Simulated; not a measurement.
# Th7, PBE: a self-consistent calculation at fixed positions

Program: an electronic-structure code (development build), plane waves with its own PAW datasets. The cell is a crystal's, with a point defect. It was generated, and needn't be a real material.

## Input

Lengths are in Å, energies in eV and positions fractional. Keys for the starting density, mixing and convergence are left out.

```yaml
crystal:
  lattice:
    - [-4.107875, 4.119619, 4.087259]
    - [4.144375, 0.006293, 4.117466]
    - [4.102494, 4.096272, -4.069293]
  atoms:
    - { symbol: Th, position: [0.991411, 0.993129, 0.005692] }
    - { symbol: Th, position: [0.509485, 0.008914, 0.986171] }
    - { symbol: Th, position: [0.510519, 0.020976, 0.507001] }
    - { symbol: Th, position: [0.245035, 0.499666, 0.250439] }
    - { symbol: Th, position: [0.773065, 0.49502, 0.255521] }
    - { symbol: Th, position: [0.740137, 0.496889, 0.762325] }
    - { symbol: Th, position: [0.23566, 0.502522, 0.743446] }
kpoints:
  mp_grid: { grid: [3, 3, 3], shift: [0.5, 0.5, 0.5] }
magnetization:
  spin_polarized: false
scf:
  occupations: { method: gaussian, width: 0.0237 }
  lower_state_search: "off"
hamiltonian:
  pseudopotentials: { kind: paw }
  xc: pbe
basis:
  ecutwfc: 420
```

## Result

- Free energy: -92632.1721 eV per cell, -13233.1674 eV per atom (its zero depends on the PAW datasets)
- Energy extrapolated to zero smearing: -92632.1688 eV per cell
- Valence electrons: 84
- k-points at the start of the run: 14
- Spin: not polarised

Electrons near each atom are the smooth valence density's integral over a sphere (radii in Å: Th 1.40). The spheres may overlap, only waves up to 11 Å⁻¹ are summed, and the values aren't ionic charges.

| Atom | Electrons |
|---|---|
| Th 1 | 8.53 |
| Th 2 | 8.57 |
| Th 3 | 8.52 |
| Th 4 | 8.58 |
| Th 5 | 8.53 |
| Th 6 | 8.60 |
| Th 7 | 8.51 |

Long-wave Fourier components of the smooth valence density, as its integral over the cell times exp(-iG·r), in electrons:

| h k l | d, Å | Re | Im |
|---|---|---|---|
| 1 0 0 | 6.712 | -7.43 | 1.64 |
| 0 0 1 | 6.687 | 9.34 | 0.87 |
| 0 1 0 | 5.842 | -8.73 | -1.61 |
| 1 0 -1 | 5.787 | 8.65 | 3.97 |
| 0 1 1 | 4.412 | 6.62 | 1.52 |
| 1 -1 0 | 4.411 | -8.54 | -0.31 |
| 1 1 0 | 4.402 | -7.51 | 2.89 |
| 0 1 -1 | 4.387 | 6.79 | 0.12 |
| 1 -1 -1 | 4.125 | 6.04 | 0.13 |
| 1 0 1 | 4.108 | 5.83 | -1.13 |
| 1 1 -1 | 4.098 | 6.10 | -0.37 |
| 2 0 -1 | 3.497 | 2.01 | 0.17 |
| 1 0 -2 | 3.486 | -4.19 | 1.80 |
| 1 1 1 | 3.364 | 4.42 | -0.36 |

This state isn't known to be the ground state.
